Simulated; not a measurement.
# Ba2Ge2Cl2, HSE06: a self-consistent calculation at fixed positions

Program: an electronic-structure code (development build), plane waves with its own PAW datasets. The cell is a known structure type with other elements put in, at an estimated volume. It was generated, and needn't be a real material.

## Input

Lengths are in Å, energies in eV and positions fractional. Keys for the starting density, mixing and convergence are left out.

```yaml
crystal:
  lattice:
    - [4.784068, 0.0, 0.0]
    - [-2.392034, 4.143129, 0.0]
    - [0.0, 0.0, 9.568135]
  atoms:
    - { symbol: Ba, position: [0.0, 0.0, 0.0] }
    - { symbol: Ba, position: [0.0, 0.0, 0.5] }
    - { symbol: Ge, position: [0.3333, 0.6667, 0.75] }
    - { symbol: Ge, position: [0.6666, 0.3333, 0.25] }
    - { symbol: Cl, position: [0.3333, 0.6667, 0.25] }
    - { symbol: Cl, position: [0.6666, 0.3333, 0.75] }
kpoints:
  mp_grid: { grid: [3, 3, 1], shift: [0, 0, 0] }
magnetization:
  spin_polarized: false
scf:
  occupations: { method: fermi_dirac, width: 0.0204 }
hamiltonian:
  pseudopotentials: { kind: paw }
  xc: hse06
basis:
  ecutwfc: 420
```

## Result

The hybrid ran on the mesh above. Its free energy and density were then corrected to a 4×4×2 mesh, by adding the change that a PBE run showed between the two meshes.

- Free energy: -22663.8695 eV per cell, -3777.3116 eV per atom (its zero depends on the PAW datasets)
- Valence electrons: 62
- k-points at the start of the run: 4
- Spin: not polarised

Electrons near each atom are the smooth valence density's integral over a sphere (radii in Å: Ba 1.40, Ge 1.40, Cl 1.28). The spheres may overlap, only waves up to 11 Å⁻¹ are summed, and the values aren't ionic charges.

| Atom | Electrons |
|---|---|
| Ba 1 | 7.32 |
| Ba 2 | 7.32 |
| Ge 3 | 12.63 |
| Ge 4 | 12.63 |
| Cl 5 | 6.18 |
| Cl 6 | 6.18 |

Long-wave Fourier components of the smooth valence density, as its integral over the cell times exp(-iG·r), in electrons:

| h k l | d, Å | Re | Im |
|---|---|---|---|
| 0 0 2 | 4.784 | -21.9 | 0.00 |
| 0 1 0 | 4.143 | -5.63 | 0.00 |
| 1 0 0 | 4.143 | -5.64 | -0.01 |
| 1 -1 0 | 4.143 | -5.64 | -0.01 |
| 0 1 1 | 3.802 | -11.1 | 0.00 |
| 0 1 -1 | 3.802 | 11.1 | 0.00 |
| 1 0 1 | 3.802 | 11.0 | 0.00 |
| 1 0 -1 | 3.802 | -11.0 | 0.00 |
| 1 -1 1 | 3.802 | -11.0 | 0.00 |
| 1 -1 -1 | 3.802 | 11.0 | 0.00 |
| 0 1 2 | 3.132 | 20.8 | 0.00 |
| 0 1 -2 | 3.132 | 20.8 | 0.00 |
| 1 0 2 | 3.132 | 20.8 | 0.00 |
| 1 0 -2 | 3.132 | 20.8 | 0.00 |

This state isn't known to be the ground state.
